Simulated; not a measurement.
# Si2SnIn2, a composed functional: a self-consistent calculation at fixed positions

Program: an electronic-structure code (development build), plane waves with its own PAW datasets. The cell is a known structure type with other elements put in, then strained and with its atoms displaced. It was generated, and needn't be a real material.

## Input

Lengths are in Å, energies in eV and positions fractional. Keys for the starting density, mixing and convergence are left out.

```yaml
crystal:
  lattice:
    - [0.078831, 4.547244, -0.00324]
    - [4.578019, 0.078831, 0.027128]
    - [2.296671, 2.31683, -5.129779]
  atoms:
    - { symbol: Si, position: [0.395543, 0.395463, 0.222391] }
    - { symbol: Si, position: [0.591494, 0.593938, 0.745074] }
    - { symbol: Sn, position: [0.961189, 0.038915, 0.002208] }
    - { symbol: In, position: [0.757371, 0.239436, 0.521877] }
    - { symbol: In, position: [0.22963, 0.740138, 0.514142] }
kpoints:
  mp_grid: { grid: [4, 4, 4], shift: [0.0, 0.0, 0.5] }
magnetization:
  spin_polarized: false
scf:
  occupations: { method: fermi_dirac }
  lower_state_search: "off"
hamiltonian:
  pseudopotentials: { kind: paw }
  xc:
    exchange: { pbe: { weight: 1.0, kappa: 1.097, mu: 0.1619 } }
    correlation: pbe
basis:
  ecutwfc: 420
```

## Result

- Free energy: -18333.2338 eV per cell, -3666.6468 eV per atom (its zero depends on the PAW datasets)
- Energy extrapolated to zero smearing: -18333.1816 eV per cell
- Valence electrons: 48
- k-points at the start of the run: 32
- Spin: not polarised

Electrons near each atom are the smooth valence density's integral over a sphere (radii in Å: Si 1.40, Sn 1.40, In 1.40). The spheres may overlap, only waves up to 11 Å⁻¹ are summed, and the values aren't ionic charges.

| Atom | Electrons |
|---|---|
| Si 1 | 3.24 |
| Si 2 | 3.49 |
| Sn 3 | 12.06 |
| In 4 | 11.67 |
| In 5 | 11.65 |

Long-wave Fourier components of the smooth valence density, as its integral over the cell times exp(-iG·r), in electrons:

| h k l | d, Å | Re | Im |
|---|---|---|---|
| 0 0 1 | 5.141 | -9.24 | 2.25 |
| 0 1 0 | 4.199 | 6.59 | -2.58 |
| 0 1 1 | 4.162 | 7.66 | -2.98 |
| 1 0 1 | 4.160 | 5.24 | 2.09 |
| 1 0 0 | 4.154 | 8.17 | 2.39 |
| 1 1 1 | 3.282 | -4.91 | 0.48 |
| 1 -1 0 | 3.170 | -5.79 | 4.37 |
| 1 1 0 | 2.776 | 22.0 | 1.47 |
| 0 1 -1 | 2.759 | 7.84 | -1.81 |
| 1 1 2 | 2.757 | 20.8 | -1.97 |
| 1 0 2 | 2.739 | 10.2 | 1.52 |
| 1 0 -1 | 2.734 | 7.19 | 1.73 |
| 0 1 2 | 2.728 | 7.62 | -1.61 |
| 1 -1 1 | 2.710 | 20.1 | 1.54 |

This state isn't known to be the ground state.
